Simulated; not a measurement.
# Se2CuSc, PBE: a self-consistent calculation at fixed positions

Program: an electronic-structure code (development build), plane waves with its own PAW datasets. The cell is a known structure type with other elements put in, at an estimated volume. It was generated, and needn't be a real material.

## Input

Lengths are in Å, energies in eV and positions fractional. Keys for the starting density, mixing and convergence are left out.

```yaml
crystal:
  lattice:
    - [1.919819, 3.32522, 0.0]
    - [-1.919819, 3.32522, 0.0]
    - [0.0, 0.0, 6.271692]
  atoms:
    - { symbol: Se, position: [0.3333, 0.3334, 0.776] }
    - { symbol: Se, position: [0.6667, 0.6666, 0.2542] }
    - { symbol: Cu, position: [0.3333, 0.3334, 0.4126] }
    - { symbol: Sc, position: [0.0, 0.0, 0.0] }
kpoints:
  mp_grid: { grid: [5, 5, 3], shift: [0.0, 0.0, 0.5] }
magnetization:
  spin_polarized: false
scf:
  occupations: { method: fermi_dirac, width: 0.0249 }
  lower_state_search: "off"
hamiltonian:
  pseudopotentials: { kind: paw }
  xc: pbe
basis:
  ecutwfc: 420
```

## Result

- Free energy: -19703.4066 eV per cell, -4925.8516 eV per atom (its zero depends on the PAW datasets)
- Energy extrapolated to zero smearing: -19703.4066 eV per cell
- Valence electrons: 62
- k-points at the start of the run: 24
- Spin: not polarised

Electrons near each atom are the smooth valence density's integral over a sphere (radii in Å: Se 1.40, Cu 1.40, Sc 1.40). The spheres may overlap, only waves up to 11 Å⁻¹ are summed, and the values aren't ionic charges.

| Atom | Electrons |
|---|---|
| Se 1 | 15.26 |
| Se 2 | 15.29 |
| Cu 3 | 18.68 |
| Sc 4 | 9.61 |

Long-wave Fourier components of the smooth valence density, as its integral over the cell times exp(-iG·r), in electrons:

| h k l | d, Å | Re | Im |
|---|---|---|---|
| 0 0 1 | 6.272 | -3.79 | -9.35 |
| 0 1 0 | 3.325 | -12.4 | -13.1 |
| 1 1 0 | 3.325 | -12.4 | 13.2 |
| 1 0 0 | 3.325 | -12.4 | -13.2 |
| 0 0 2 | 3.136 | -8.53 | 17.4 |
| 0 1 1 | 2.938 | 23.5 | 12.7 |
| 0 1 -1 | 2.938 | -0.42 | 5.04 |
| 1 0 1 | 2.938 | 23.5 | 12.7 |
| 1 0 -1 | 2.938 | -0.43 | 5.05 |
| 1 1 1 | 2.938 | -0.43 | -5.05 |
| 1 1 -1 | 2.938 | 23.5 | -12.7 |
| 0 1 2 | 2.281 | 22.4 | -12.6 |
| 0 1 -2 | 2.281 | -1.24 | 1.90 |
| 1 0 2 | 2.281 | 22.4 | -12.6 |

This state isn't known to be the ground state.
